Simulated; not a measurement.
# PtK2Br6, PBE: a self-consistent calculation at fixed positions

Program: an electronic-structure code (development build), plane waves with its own PAW datasets. The cell is disordered. It was generated, and needn't be a real material.

## Input

Lengths are in Å, energies in eV and positions fractional. Keys for the starting density, mixing and convergence are left out.

```yaml
crystal:
  lattice:
    - [6.008264, 1.043478, -0.920753]
    - [-1.310946, 7.970212, -0.698082]
    - [0.265093, -0.940786, 6.397164]
  atoms:
    - { symbol: Pt, position: [0.752922, 0.426495, 0.980901] }
    - { symbol: K, position: [0.080911, 0.728883, 0.455108] }
    - { symbol: K, position: [0.039733, 0.041675, 0.040963] }
    - { symbol: Br, position: [0.555509, 0.744375, 0.854283] }
    - { symbol: Br, position: [0.582104, 0.518175, 0.417525] }
    - { symbol: Br, position: [0.263083, 0.433224, 0.024402] }
    - { symbol: Br, position: [0.576196, 0.000469, 0.290135] }
    - { symbol: Br, position: [0.894122, 0.265897, 0.540685] }
    - { symbol: Br, position: [0.377326, 0.268174, 0.597837] }
kpoints:
  mp_grid: { grid: [3, 3, 3], shift: [0.0, 0.0, 0.5] }
magnetization:
  spin_polarized: false
scf:
  occupations: { method: gaussian, width: 0.054 }
  lower_state_search: "off"
hamiltonian:
  pseudopotentials: { kind: paw }
  xc: pbe
basis:
  ecutwfc: 420
```

## Result

- Free energy: -32298.9999 eV per cell, -3588.7778 eV per atom (its zero depends on the PAW datasets)
- Energy extrapolated to zero smearing: -32298.9975 eV per cell
- Valence electrons: 78
- k-points at the start of the run: 14
- Spin: not polarised

Electrons near each atom are the smooth valence density's integral over a sphere (radii in Å: Pt 1.40, K 1.40, Br 1.40). The spheres may overlap, only waves up to 11 Å⁻¹ are summed, and the values aren't ionic charges.

| Atom | Electrons |
|---|---|
| Pt 1 | 16.50 |
| K 2 | 7.78 |
| K 3 | 7.78 |
| Br 4 | 5.93 |
| Br 5 | 5.93 |
| Br 6 | 5.91 |
| Br 7 | 5.94 |
| Br 8 | 5.93 |
| Br 9 | 5.89 |

Long-wave Fourier components of the smooth valence density, as its integral over the cell times exp(-iG·r), in electrons:

| h k l | d, Å | Re | Im |
|---|---|---|---|
| 0 1 0 | 7.881 | -15.4 | -9.54 |
| 0 0 1 | 6.237 | 8.42 | -2.13 |
| 1 0 0 | 6.113 | -1.62 | 11.7 |
| 0 1 -1 | 5.565 | -9.13 | 0.34 |
| 1 -1 0 | 4.853 | 0.65 | -8.28 |
| 1 1 0 | 4.808 | 10.4 | -11.3 |
| 1 0 -1 | 4.683 | 2.16 | 10.9 |
| 0 1 1 | 4.414 | -3.99 | -10.3 |
| 1 1 -1 | 4.361 | -1.66 | -16.0 |
| 1 0 1 | 4.105 | 0.84 | 7.50 |
| 0 2 0 | 3.940 | 6.06 | 9.29 |
| 1 -1 1 | 3.907 | 3.26 | 1.62 |
| 1 -1 -1 | 3.758 | 4.47 | -3.25 |
| 0 2 -1 | 3.751 | 23.7 | 22.0 |

This state isn't known to be the ground state.
